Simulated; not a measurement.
# HgAg2I4, PBE: a self-consistent calculation at fixed positions

Program: an electronic-structure code (development build), plane waves with its own PAW datasets. The cell is strained, with displaced atoms. It was generated, and needn't be a real material.

## Input

Lengths are in Å, energies in eV and positions fractional. Keys for the starting density, mixing and convergence are left out.

```yaml
crystal:
  lattice:
    - [0.000241, 6.504979, -9.8e-05]
    - [6.504552, 0.000241, 0.000131]
    - [3.252265, 3.252708, -6.50361]
  atoms:
    - { symbol: Hg, position: [0.952098, 0.038201, 0.0293] }
    - { symbol: Ag, position: [0.496751, 0.44588, 0.990889] }
    - { symbol: I, position: [0.410179, 0.445678, 0.662265] }
    - { symbol: I, position: [0.573438, 0.109454, 0.246152] }
    - { symbol: I, position: [0.888386, 0.86032, 0.756074] }
    - { symbol: I, position: [0.164109, 0.649415, 0.247767] }
    - { symbol: Ag, position: [0.782971, 0.259067, 0.516494] }
kpoints:
  mp_grid: { grid: [3, 3, 3], shift: [0.0, 0.0, 0.0] }
magnetization:
  spin_polarized: false
scf:
  occupations: { method: gaussian, width: 0.0126 }
  lower_state_search: "off"
hamiltonian:
  pseudopotentials: { kind: paw }
  xc: pbe
basis:
  ecutwfc: 420
```

## Result

- Free energy: -59047.3524 eV per cell, -8435.3361 eV per atom (its zero depends on the PAW datasets)
- Energy extrapolated to zero smearing: -59047.3524 eV per cell
- Valence electrons: 126
- k-points at the start of the run: 14
- Spin: not polarised

Electrons near each atom are the smooth valence density's integral over a sphere (radii in Å: Hg 1.40, Ag 1.40, I 1.40). The spheres may overlap, only waves up to 11 Å⁻¹ are summed, and the values aren't ionic charges.

| Atom | Electrons |
|---|---|
| Hg 1 | 18.49 |
| Ag 2 | 18.01 |
| I 3 | 15.06 |
| I 4 | 15.18 |
| I 5 | 15.06 |
| I 6 | 15.04 |
| Ag 7 | 17.94 |

Long-wave Fourier components of the smooth valence density, as its integral over the cell times exp(-iG·r), in electrons:

| h k l | d, Å | Re | Im |
|---|---|---|---|
| 0 0 1 | 6.504 | 10.9 | -2.63 |
| 1 0 1 | 5.818 | -6.85 | -4.76 |
| 1 0 0 | 5.818 | -3.52 | 16.8 |
| 0 1 0 | 5.818 | -1.81 | -17.6 |
| 0 1 1 | 5.818 | 6.18 | 0.94 |
| 1 1 1 | 4.600 | 13.3 | 12.7 |
| 1 -1 0 | 4.599 | 12.9 | 4.49 |
| 1 1 0 | 3.755 | 49.1 | 45.4 |
| 1 1 2 | 3.755 | 44.9 | -48.8 |
| 1 -1 1 | 3.755 | 33.8 | 41.4 |
| 1 -1 -1 | 3.755 | 34.4 | -43.0 |
| 1 0 2 | 3.608 | -0.33 | 20.0 |
| 0 1 -1 | 3.608 | 9.64 | 15.6 |
| 1 0 -1 | 3.608 | 9.15 | -8.27 |

This state isn't known to be the ground state.
